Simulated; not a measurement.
# Si4Ti2, PBE: a self-consistent calculation at fixed positions

Program: an electronic-structure code (development build), plane waves with its own PAW datasets. The cell is a known structure type with other elements put in, at an estimated volume. It was generated, and needn't be a real material.

## Input

Lengths are in Å, energies in eV and positions fractional. Keys for the starting density, mixing and convergence are left out.

```yaml
crystal:
  lattice:
    - [3.7784893, 0.0, 0.0]
    - [-3.77848829, 6.54454111, 0.0]
    - [0.0, 0.0, 3.7660802]
  atoms:
    - { symbol: Si, position: [0.3333, 0.33335, 0.5] }
    - { symbol: Si, position: [0.3333, 0.83335, 0.5] }
    - { symbol: Si, position: [0.6666, 0.16665, 0.5] }
    - { symbol: Si, position: [0.6666, 0.66665, 0.5] }
    - { symbol: Ti, position: [0.0, 0.0, 0.0] }
    - { symbol: Ti, position: [0.0, 0.5, 0.0] }
kpoints:
  mp_grid: { grid: [6, 3, 5], shift: [0.0, 0.5, 0.5] }
magnetization:
  spin_polarized: false
scf:
  occupations: { method: cold, width: 0.0395 }
hamiltonian:
  pseudopotentials: { kind: paw }
  xc: pbe
basis:
  ecutwfc: 420
```

## Result

- Free energy: -7542.0222 eV per cell, -1257.0037 eV per atom (its zero depends on the PAW datasets)
- Energy extrapolated to zero smearing: -7542.0216 eV per cell
- Valence electrons: 40
- k-points at the start of the run: 24
- Spin: not polarised

Electrons near each atom are the smooth valence density's integral over a sphere (radii in Å: Si 1.40, Ti 1.40). The spheres may overlap, only waves up to 11 Å⁻¹ are summed, and the values aren't ionic charges.

| Atom | Electrons |
|---|---|
| Si 1 | 4.01 |
| Si 2 | 4.01 |
| Si 3 | 4.01 |
| Si 4 | 4.01 |
| Ti 5 | 10.76 |
| Ti 6 | 10.76 |

Long-wave Fourier components of the smooth valence density, as its integral over the cell times exp(-iG·r), in electrons:

| h k l | d, Å | Re | Im |
|---|---|---|---|
| 0 0 1 | 3.766 | 9.72 | 0.00 |
| 0 2 0 | 3.272 | 12.8 | 0.00 |
| 1 0 0 | 3.272 | 12.8 | 0.00 |
| 1 -2 0 | 3.272 | 12.8 | 0.00 |
| 0 2 1 | 2.470 | 13.2 | 0.00 |
| 0 2 -1 | 2.470 | 13.2 | 0.00 |
| 1 0 1 | 2.470 | 13.2 | 0.00 |
| 1 0 -1 | 2.470 | 13.2 | 0.00 |
| 1 -2 1 | 2.470 | 13.2 | 0.00 |
| 1 -2 -1 | 2.470 | 13.2 | 0.00 |
| 1 2 0 | 1.889 | 8.65 | 0.00 |
| 1 -4 0 | 1.889 | 8.65 | 0.00 |
| 2 -2 0 | 1.889 | 8.59 | 0.00 |
| 0 0 2 | 1.883 | 8.80 | 0.00 |

This state isn't known to be the ground state.
